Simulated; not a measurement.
# KGdS2, a composed functional: a self-consistent calculation at fixed positions

Program: an electronic-structure code (development build), plane waves with its own PAW datasets. The cell is a known structure type with other elements put in, at an estimated volume. It was generated, and needn't be a real material.

## Input

Lengths are in Å, energies in eV and positions fractional. Keys for the starting density, mixing and convergence are left out.

```yaml
crystal:
  lattice:
    - [4.251774, 0.0, 0.0]
    - [-2.125887, 3.682149, 0.0]
    - [-2.125887, 1.227379, 7.033847]
  atoms:
    - { symbol: K, position: [0.0, 0.0, 0.0] }
    - { symbol: Gd, position: [0.5, 0.5, 0.5] }
    - { symbol: S, position: [0.24472, 0.75528, 0.73416] }
    - { symbol: S, position: [0.75528, 0.24472, 0.26584] }
kpoints:
  mp_grid: { grid: [5, 5, 3], shift: [0.0, 0.0, 0.0] }
magnetization:
  spin_polarized: false
scf:
  occupations: { method: fermi_dirac, width: 0.0178 }
  lower_state_search: "off"
hamiltonian:
  pseudopotentials: { kind: paw }
  xc:
    exchange: { pbe: { weight: 1.0, kappa: 1.043, mu: 0.1893 } }
    correlation: pbe
basis:
  ecutwfc: 420
```

## Result

- Free energy: -12625.5129 eV per cell, -3156.3782 eV per atom (its zero depends on the PAW datasets)
- Energy extrapolated to zero smearing: -12625.4993 eV per cell
- Valence electrons: 39
- k-points at the start of the run: 24
- Spin: not polarised

Electrons near each atom are the smooth valence density's integral over a sphere (radii in Å: K 1.40, Gd 1.40, S 1.32). The spheres may overlap, only waves up to 11 Å⁻¹ are summed, and the values aren't ionic charges.

| Atom | Electrons |
|---|---|
| K 1 | 7.89 |
| Gd 2 | 15.65 |
| S 3 | 5.28 |
| S 4 | 5.28 |

Long-wave Fourier components of the smooth valence density, as its integral over the cell times exp(-iG·r), in electrons:

| h k l | d, Å | Re | Im |
|---|---|---|---|
| 0 0 1 | 7.034 | -9.05 | 0.00 |
| 0 1 0 | 3.627 | -5.89 | 0.00 |
| 1 -1 -1 | 3.627 | -5.89 | 0.00 |
| 1 0 0 | 3.627 | -5.89 | 0.00 |
| 0 0 2 | 3.517 | 10.9 | 0.00 |
| 1 -1 0 | 3.477 | 10.7 | 0.00 |
| 0 1 1 | 3.477 | 10.7 | 0.00 |
| 1 0 -1 | 3.477 | 10.7 | 0.00 |
| 0 1 -1 | 3.019 | 21.0 | 0.00 |
| 1 0 1 | 3.019 | 21.0 | 0.00 |
| 1 -1 -2 | 3.019 | 21.0 | 0.00 |
| 0 1 2 | 2.775 | -4.33 | 0.00 |
| 1 0 -2 | 2.775 | -4.33 | 0.00 |
| 1 -1 1 | 2.775 | -4.33 | 0.00 |

A later search on this cell and these settings reached a state 2.6 meV per atom lower, so the state above isn't the ground state.
